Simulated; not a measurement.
# GaCrF6Cs2, r2SCAN: a self-consistent calculation at fixed positions

Program: an electronic-structure code (development build), plane waves with its own PAW datasets. The cell is a known structure type with other elements put in, then strained and with its atoms displaced. It was generated, and needn't be a real material.

## Input

Lengths are in Å, energies in eV and positions fractional. Keys for the starting density, mixing and convergence are left out.

```yaml
crystal:
  lattice:
    - [0.014322, 4.404132, 4.52179]
    - [4.472363, 0.008655, 4.527458]
    - [4.412704, 4.350141, 0.068313]
  atoms:
    - { symbol: Ga, position: [0.505626, 0.499819, 0.496257] }
    - { symbol: Cr, position: [0.007838, 0.99711, 0.008565] }
    - { symbol: F, position: [0.785889, 0.192268, 0.232052] }
    - { symbol: F, position: [0.220035, 0.794306, 0.215288] }
    - { symbol: F, position: [0.22361, 0.792266, 0.769831] }
    - { symbol: F, position: [0.786448, 0.216492, 0.776392] }
    - { symbol: F, position: [0.217117, 0.218597, 0.779901] }
    - { symbol: F, position: [0.788258, 0.783023, 0.23026] }
    - { symbol: Cs, position: [0.244202, 0.246034, 0.265831] }
    - { symbol: Cs, position: [0.755209, 0.767048, 0.740349] }
kpoints:
  mp_grid: { grid: [4, 4, 4], shift: [0.5, 0.5, 0.0] }
magnetization:
  spin_polarized: false
scf:
  occupations: { method: fermi_dirac, width: 0.017 }
  lower_state_search: "off"
hamiltonian:
  pseudopotentials: { kind: paw }
  xc: r2scan
basis:
  ecutwfc: 500
```

## Result

- Free energy: -23410.9093 eV per cell, -2341.0909 eV per atom (its zero depends on the PAW datasets)
- Energy extrapolated to zero smearing: -23410.8813 eV per cell
- Valence electrons: 87
- k-points at the start of the run: 32
- Spin: not polarised

Electrons near each atom are the smooth valence density's integral over a sphere (radii in Å: Ga 1.40, Cr 1.40, F 0.96, Cs 1.40). The spheres may overlap, only waves up to 11 Å⁻¹ are summed, and the values aren't ionic charges.

| Atom | Electrons |
|---|---|
| Ga 1 | 11.50 |
| Cr 2 | 14.33 |
| F 3 | 6.76 |
| F 4 | 6.76 |
| F 5 | 6.73 |
| F 6 | 6.73 |
| F 7 | 6.74 |
| F 8 | 6.73 |
| Cs 9 | 6.70 |
| Cs 10 | 6.70 |

Long-wave Fourier components of the smooth valence density, as its integral over the cell times exp(-iG·r), in electrons:

| h k l | d, Å | Re | Im |
|---|---|---|---|
| 1 1 1 | 5.152 | 8.96 | -1.03 |
| 0 1 0 | 5.139 | 11.3 | 0.23 |
| 1 0 0 | 5.131 | 9.19 | -0.35 |
| 0 0 1 | 5.048 | 5.74 | -0.84 |
| 1 1 0 | 4.490 | 25.0 | -0.50 |
| 0 1 1 | 4.435 | 25.2 | -0.55 |
| 1 0 1 | 4.372 | 24.9 | -2.20 |
| 1 2 1 | 3.182 | 17.0 | -2.07 |
| 2 1 1 | 3.155 | 16.0 | -1.03 |
| 1 -1 0 | 3.130 | 16.5 | -0.20 |
| 1 0 -1 | 3.129 | 15.1 | -0.80 |
| 0 1 -1 | 3.110 | 15.2 | 1.25 |
| 1 1 2 | 3.097 | 14.9 | -2.67 |
| 2 2 1 | 2.718 | -1.26 | -0.16 |

This state isn't known to be the ground state.
